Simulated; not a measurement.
# Ag2Al2S4, r2SCAN: a self-consistent calculation at fixed positions

Program: an electronic-structure code (development build), plane waves with its own PAW datasets. The cell is strained, with displaced atoms. It was generated, and needn't be a real material.

## Input

Lengths are in Å, energies in eV and positions fractional. Keys for the starting density, mixing and convergence are left out.

```yaml
crystal:
  lattice:
    - [0.178095, 5.872371, -0.000308]
    - [5.643941, 0.178095, -0.092845]
    - [2.994651, 3.02551, -5.18494]
  atoms:
    - { symbol: Ag, position: [0.989561, 0.985731, 0.015592] }
    - { symbol: Ag, position: [0.763355, 0.239951, 0.50099] }
    - { symbol: Al, position: [0.49989, 0.502976, 0.992415] }
    - { symbol: Al, position: [0.257277, 0.734161, 0.492917] }
    - { symbol: S, position: [0.37805, 0.437003, 0.735399] }
    - { symbol: S, position: [0.575973, 0.116152, 0.249884] }
    - { symbol: S, position: [0.870479, 0.826693, 0.758033] }
    - { symbol: S, position: [0.166073, 0.629915, 0.261129] }
kpoints:
  mp_grid: { grid: [4, 4, 4], shift: [0.0, 0.0, 0.0] }
magnetization:
  spin_polarized: false
scf:
  occupations: { method: tetrahedron }
  lower_state_search: "off"
hamiltonian:
  pseudopotentials: { kind: paw }
  xc: r2scan
basis:
  ecutwfc: 500
```

## Result

- Free energy: -19918.7960 eV per cell, -2489.8495 eV per atom (its zero depends on the PAW datasets)
- Valence electrons: 68
- k-points at the start of the run: 36
- Spin: not polarised

Electrons near each atom are the smooth valence density's integral over a sphere (radii in Å: Ag 1.40, Al 1.40, S 1.32). The spheres may overlap, only waves up to 11 Å⁻¹ are summed, and the values aren't ionic charges.

| Atom | Electrons |
|---|---|
| Ag 1 | 18.04 |
| Ag 2 | 18.03 |
| Al 3 | 2.35 |
| Al 4 | 2.68 |
| S 5 | 5.55 |
| S 6 | 5.52 |
| S 7 | 5.51 |
| S 8 | 5.56 |

Long-wave Fourier components of the smooth valence density, as the integral over the cell of the density times exp(-iG·r), in electrons:

| h k l | d, Å | Re | Im |
|---|---|---|---|
| 0 0 1 | 5.136 | -0.61 | -1.50 |
| 1 0 0 | 5.096 | 14.0 | 14.0 |
| 1 0 1 | 5.089 | 11.5 | -12.8 |
| 0 1 1 | 5.009 | 12.7 | 12.2 |
| 0 1 0 | 4.873 | 13.6 | -10.6 |
| 1 1 1 | 4.194 | -0.21 | 1.34 |
| 1 -1 0 | 3.943 | -0.04 | 2.24 |
| 1 1 2 | 3.287 | 27.9 | -12.6 |
| 1 1 0 | 3.212 | 27.4 | 13.0 |
| 1 -1 -1 | 3.164 | 27.6 | -12.3 |
| 1 -1 1 | 3.092 | 26.3 | 6.89 |
| 0 1 2 | 2.970 | 13.0 | -14.7 |
| 1 0 -1 | 2.959 | 12.4 | -10.6 |
| 1 0 2 | 2.955 | 14.2 | 12.2 |

This state isn't known to be the ground state.
